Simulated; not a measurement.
# Ni4B4In3C3, PBE: a self-consistent calculation at fixed positions

Program: an electronic-structure code (development build), plane waves with its own PAW datasets. The cell is disordered. It was generated, and needn't be a real material.

## Input

Lengths are in Å, energies in eV and positions fractional. Keys for the starting density, mixing and convergence are left out.

```yaml
crystal:
  lattice:
    - [4.103677, 2.482707, 2.247737]
    - [-2.269941, 4.635433, 0.740966]
    - [-3.827329, -3.061997, 4.154297]
  atoms:
    - { symbol: Ni, position: [0.091324, 0.536758, 0.345969] }
    - { symbol: Ni, position: [0.414211, 0.934454, 0.54304] }
    - { symbol: Ni, position: [0.948246, 0.800648, 0.965422] }
    - { symbol: Ni, position: [0.862347, 0.079041, 0.604125] }
    - { symbol: B, position: [0.456858, 0.261789, 0.368507] }
    - { symbol: B, position: [0.811579, 0.292656, 0.06591] }
    - { symbol: B, position: [0.6631, 0.015647, 0.233267] }
    - { symbol: B, position: [0.889858, 0.655542, 0.582682] }
    - { symbol: In, position: [0.200583, 0.247925, 0.980934] }
    - { symbol: C, position: [0.208421, 0.284169, 0.632941] }
    - { symbol: C, position: [0.566056, 0.0409, 0.916502] }
    - { symbol: C, position: [0.014587, 0.138645, 0.351097] }
    - { symbol: In, position: [0.601841, 0.48485, 0.714669] }
    - { symbol: In, position: [0.463468, 0.646512, 0.214147] }
kpoints:
  mp_grid: { grid: [4, 4, 3], shift: [0.5, 0.5, 0.0] }
magnetization:
  spin_polarized: false
scf:
  occupations: { method: fermi_dirac }
  lower_state_search: "off"
hamiltonian:
  pseudopotentials: { kind: paw }
  xc: pbe
basis:
  ecutwfc: 420
```

## Result

- Free energy: -41512.3439 eV per cell, -2965.1674 eV per atom (its zero depends on the PAW datasets)
- Energy extrapolated to zero smearing: -41512.2336 eV per cell
- Valence electrons: 135
- k-points at the start of the run: 24
- Spin: not polarised

Electrons near each atom are the smooth valence density's integral over a sphere (radii in Å: Ni 1.38, B 1.15, In 1.40, C 1.06). The spheres may overlap, only waves up to 11 Å⁻¹ are summed, and the values aren't ionic charges.

| Atom | Electrons |
|---|---|
| Ni 1 | 17.91 |
| Ni 2 | 17.88 |
| Ni 3 | 17.61 |
| Ni 4 | 18.04 |
| B 5 | 2.90 |
| B 6 | 2.77 |
| B 7 | 2.83 |
| B 8 | 2.51 |
| In 9 | 11.89 |
| C 10 | 3.62 |
| C 11 | 3.60 |
| C 12 | 3.66 |
| In 13 | 11.89 |
| In 14 | 11.85 |

Long-wave Fourier components of the smooth valence density, as its integral over the cell times exp(-iG·r), in electrons:

| h k l | d, Å | Re | Im |
|---|---|---|---|
| 0 0 1 | 5.858 | -14.0 | 3.34 |
| 0 1 0 | 5.162 | 6.55 | 5.44 |
| 1 0 0 | 4.795 | 10.5 | -2.98 |
| 1 0 -1 | 4.780 | 28.0 | 4.51 |
| 0 1 -1 | 3.906 | -16.8 | -13.4 |
| 0 1 1 | 3.841 | 1.63 | 24.3 |
| 1 1 -1 | 3.768 | -8.05 | 3.70 |
| 1 1 0 | 3.746 | -3.90 | 7.87 |
| 1 -1 0 | 3.319 | 0.88 | 11.5 |
| 1 -1 -1 | 3.294 | 15.6 | -31.3 |
| 1 0 1 | 3.139 | -5.72 | -1.75 |
| 1 0 -2 | 3.126 | 0.45 | -23.0 |
| 0 0 2 | 2.929 | 16.6 | -5.35 |
| 1 1 -2 | 2.796 | 1.69 | 26.5 |

This state isn't known to be the ground state.
